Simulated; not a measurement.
# CrKP2S7, a composed functional +U: a self-consistent calculation at fixed positions

Program: an electronic-structure code (development build), plane waves with its own PAW datasets. The cell matches entry 1526724 of the Crystallography Open Database, at 0.970 times its volume per atom.

## Input

Lengths are in Å, energies in eV and positions fractional. Keys for the starting density, mixing and convergence are left out.

```yaml
crystal:
  lattice:
    - [4.21469, 4.744435, 0.0]
    - [4.21469, -4.744435, 0.0]
    - [0.866678, 0.0, -6.181635]
  atoms:
    - { symbol: Cr, position: [0.5, 0.5, 0.0] }
    - { symbol: K, position: [0.0962, 0.9038, 0.5] }
    - { symbol: P, position: [0.0484, 0.3548, 0.9204] }
    - { symbol: P, position: [0.6452, 0.9516, 0.0796] }
    - { symbol: S, position: [0.8191, 0.4725, 0.769] }
    - { symbol: S, position: [0.5275, 0.1809, 0.231] }
    - { symbol: S, position: [0.5124, 0.8556, 0.8219] }
    - { symbol: S, position: [0.1444, 0.4876, 0.1781] }
    - { symbol: S, position: [0.3128, 0.3676, 0.7164] }
    - { symbol: S, position: [0.6324, 0.6872, 0.2836] }
    - { symbol: S, position: [0.9772, 0.0228, 0.0] }
kpoints:
  mp_grid: { grid: [3, 3, 3], shift: [0.0, 0.0, 0.0] }
magnetization:
  spin_polarized: false
scf:
  occupations: { method: fermi_dirac }
  lower_state_search: "off"
hamiltonian:
  pseudopotentials: { kind: paw }
  xc:
    exchange: { pbe: { weight: 1.0, kappa: 1.007, mu: 0.1707 } }
    correlation: { pbe: { weight: 1.0, beta: 0.071 } }
  hubbard:
    projectors: all-electron-ortho-atomic
    sites: [{ species: Cr, l: d, u_eff: 3.15 }]
basis:
  ecutwfc: 420
```

## Result

- Free energy: -12632.7595 eV per cell, -1148.4327 eV per atom (its zero depends on the PAW datasets)
- Energy extrapolated to zero smearing: -12632.6899 eV per cell
- Valence electrons: 75
- k-points at the start of the run: 10
- Spin: not polarised

Electrons near each atom are the smooth valence density's integral over a sphere (radii in Å: Cr 1.40, K 1.40, P 1.39, S 1.32). The spheres may overlap, only waves up to 11 Å⁻¹ are summed, and the values aren't ionic charges.

| Atom | Electrons |
|---|---|
| Cr 1 | 13.48 |
| K 2 | 7.81 |
| P 3 | 5.80 |
| P 4 | 5.80 |
| S 5 | 5.52 |
| S 6 | 5.52 |
| S 7 | 5.51 |
| S 8 | 5.51 |
| S 9 | 5.51 |
| S 10 | 5.51 |
| S 11 | 5.56 |

Eigenvalues of the Hubbard occupation matrices (for one spin):

- Cr 1 3d: 0.15 0.34 0.37 0.68 0.95

Long-wave Fourier components of the smooth valence density, as its integral over the cell times exp(-iG·r), in electrons:

| h k l | d, Å | Re | Im |
|---|---|---|---|
| 0 1 0 | 6.268 | -10.1 | 0.77 |
| 1 0 0 | 6.268 | -10.1 | -0.77 |
| 0 0 1 | 6.182 | 20.0 | 0.00 |
| 1 -1 0 | 4.744 | 14.3 | 3.80 |
| 0 1 1 | 4.650 | -9.92 | -8.38 |
| 1 0 1 | 4.650 | -9.92 | 8.38 |
| 0 1 -1 | 4.188 | -13.6 | -1.74 |
| 1 0 -1 | 4.188 | -13.6 | 1.74 |
| 1 1 0 | 4.174 | 5.94 | 0.00 |
| 1 -1 1 | 3.764 | 6.81 | 11.9 |
| 1 -1 -1 | 3.764 | 6.81 | 11.9 |
| 1 1 1 | 3.706 | 9.38 | 0.00 |
| 1 1 -1 | 3.256 | -2.06 | 0.00 |
| 0 2 0 | 3.134 | 15.8 | 9.58 |

This state isn't known to be the ground state.
